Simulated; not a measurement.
# Er2Cs2Se6Zn2S, a composed functional: a self-consistent calculation at fixed positions

Program: an electronic-structure code (development build), plane waves with its own PAW datasets. The cell is a crystal's, with a point defect. It was generated, and needn't be a real material.

## Input

Lengths are in Å, energies in eV and positions fractional. Keys for the starting density, mixing and convergence are left out.

```yaml
crystal:
  lattice:
    - [4.104653, 0.00177, 0.097075]
    - [2.048926, -8.031521, 0.182772]
    - [-0.256033, 0.184299, -10.756105]
  atoms:
    - { symbol: Er, position: [0.98816, 0.979568, 0.01401] }
    - { symbol: Er, position: [0.98701, 0.978923, 0.502797] }
    - { symbol: Cs, position: [0.811055, 0.50674, 0.752842] }
    - { symbol: Cs, position: [0.194805, 0.47838, 0.232757] }
    - { symbol: Se, position: [0.349742, 0.226666, 0.9366] }
    - { symbol: Se, position: [0.600537, 0.771008, 0.438948] }
    - { symbol: Se, position: [0.568843, 0.754301, 0.051365] }
    - { symbol: Se, position: [0.416706, 0.246875, 0.556239] }
    - { symbol: Se, position: [0.980921, 0.89581, 0.758641] }
    - { symbol: Se, position: [0.871359, 0.139598, 0.238287] }
    - { symbol: Zn, position: [0.454811, 0.069672, 0.749051] }
    - { symbol: Zn, position: [0.543742, 0.929232, 0.242816] }
    - { symbol: S, position: [0.170525, 0.683134, 0.021619] }
kpoints:
  mp_grid: { grid: [5, 3, 2], shift: [0.5, 0.0, 0.0] }
magnetization:
  spin_polarized: false
scf:
  occupations: { method: fermi_dirac }
  lower_state_search: "off"
hamiltonian:
  pseudopotentials: { kind: paw }
  xc: { exchange: { rpw86: 0.74, slater: 0.26 }, correlation: pbe }
basis:
  ecutwfc: 420
```

## Result

- Free energy: -75724.4160 eV per cell, -5824.9551 eV per atom (its zero depends on the PAW datasets)
- Energy extrapolated to zero smearing: -75723.8229 eV per cell
- Valence electrons: 188
- k-points at the start of the run: 16
- Spin: not polarised

Electrons near each atom are the smooth valence density's integral over a sphere (radii in Å: Er 1.40, Cs 1.40, Se 1.40, Zn 1.40, S 1.32). The spheres may overlap, only waves up to 11 Å⁻¹ are summed, and the values aren't ionic charges.

| Atom | Electrons |
|---|---|
| Er 1 | 20.25 |
| Er 2 | 19.98 |
| Cs 3 | 6.67 |
| Cs 4 | 6.72 |
| Se 5 | 15.05 |
| Se 6 | 15.10 |
| Se 7 | 15.81 |
| Se 8 | 14.96 |
| Se 9 | 15.17 |
| Se 10 | 15.06 |
| Zn 11 | 11.47 |
| Zn 12 | 11.29 |
| S 13 | 6.10 |

Long-wave Fourier components of the smooth valence density, as its integral over the cell times exp(-iG·r), in electrons:

| h k l | d, Å | Re | Im |
|---|---|---|---|
| 0 0 1 | 10.742 | 8.93 | -1.43 |
| 0 1 0 | 8.029 | 70.2 | 6.95 |
| 0 1 -1 | 6.538 | -10.5 | 3.73 |
| 0 1 1 | 6.329 | 8.63 | 6.10 |
| 0 0 2 | 5.371 | 22.8 | -5.54 |
| 0 1 -2 | 4.536 | 11.1 | 12.5 |
| 0 1 2 | 4.396 | 8.38 | 10.1 |
| 0 2 0 | 4.014 | 2.42 | 6.49 |
| 1 0 0 | 3.976 | 1.68 | 5.97 |
| 1 1 0 | 3.972 | 1.85 | 14.2 |
| 0 2 -1 | 3.803 | 3.87 | -12.2 |
| 1 1 -1 | 3.793 | 18.6 | 2.81 |
| 1 0 -1 | 3.775 | -9.65 | -11.5 |
| 0 2 1 | 3.719 | -6.73 | -3.31 |

This state isn't known to be the ground state.
